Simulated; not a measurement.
# CuCl2Ca2O2, PBE +U: a self-consistent calculation at fixed positions

Program: an electronic-structure code (development build), plane waves with its own PAW datasets. The cell matches entry 1550295 of the Crystallography Open Database, at 1.010 times its volume per atom.

## Input

Lengths are in Å, energies in eV and positions fractional. Keys for the starting density, mixing and convergence are left out.

```yaml
crystal:
  lattice:
    - [0.0, 3.881507, 0.0]
    - [3.881507, 0.0, 0.0]
    - [1.940753, 1.940753, -7.542295]
  atoms:
    - { symbol: Cu, position: [0.5, 0.5, 0.0] }
    - { symbol: Cl, position: [0.31738, 0.31738, 0.36524] }
    - { symbol: Cl, position: [0.68262, 0.68262, 0.63476] }
    - { symbol: Ca, position: [0.10434, 0.10434, 0.79132] }
    - { symbol: Ca, position: [0.89566, 0.89566, 0.20868] }
    - { symbol: O, position: [0.5, 0.0, 0.0] }
    - { symbol: O, position: [0.0, 0.5, 0.0] }
kpoints:
  mp_grid: { grid: [5, 5, 3], shift: [0.5, 0.5, 0.0] }
magnetization:
  spin_polarized: true
scf:
  occupations: { method: fermi_dirac }
hamiltonian:
  pseudopotentials: { kind: paw }
  xc: pbe
  hubbard:
    projectors: all-electron-ortho-atomic
    sites:
      - { species: Cu, l: d, u_eff: 2.28 }
      - { species: O, l: p, u_eff: 6.4 }
      - { species: Cl, l: p, u_eff: 0.0 }
    v: [{ species: [Cu, Cl], l: [d, p], v: 1.16, r_cut: 3.306 }]
total_charge: -2
basis:
  ecutwfc: 420
```

## Result

- Free energy: -13536.2663 eV per cell, -1933.7523 eV per atom (its zero depends on the PAW datasets)
- Energy extrapolated to zero smearing: -13536.2047 eV per cell
- Valence electrons: 67
- k-points at the start of the run: 24
- Spin: collinear, with every site's spin moment under 0.01 μB

Electrons near each atom are the smooth valence density's integral over a sphere (radii in Å: Cu 1.40, Cl 1.28, Ca 1.40, O 0.95). The spheres may overlap, only waves up to 11 Å⁻¹ are summed, and the values aren't ionic charges.

| Atom | Electrons |
|---|---|
| Cu 1 | 19.55 |
| Cl 2 | 6.36 |
| Cl 3 | 6.36 |
| Ca 4 | 8.67 |
| Ca 5 | 8.67 |
| O 6 | 5.84 |
| O 7 | 5.84 |

Long-wave Fourier components of the smooth valence density, as its integral over the cell times exp(-iG·r), in electrons:

| h k l | d, Å | Re | Im |
|---|---|---|---|
| 0 0 1 | 7.542 | 26.1 | 0.00 |
| 0 0 2 | 3.771 | 13.7 | 0.00 |
| 0 1 0 | 3.759 | -9.10 | 0.00 |
| 0 1 1 | 3.759 | -9.10 | 0.00 |
| 1 0 0 | 3.759 | -9.10 | 0.00 |
| 1 0 1 | 3.759 | -9.10 | 0.00 |
| 0 1 -1 | 3.072 | -12.2 | 0.00 |
| 1 0 -1 | 3.072 | -12.2 | 0.00 |
| 0 1 2 | 3.072 | -12.2 | 0.00 |
| 1 0 2 | 3.072 | -12.2 | 0.00 |
| 1 -1 0 | 2.745 | 21.9 | 0.00 |
| 1 1 1 | 2.745 | 21.9 | 0.00 |
| 1 -1 1 | 2.579 | 4.21 | 0.00 |
| 1 -1 -1 | 2.579 | 4.21 | 0.00 |

This state isn't known to be the ground state.
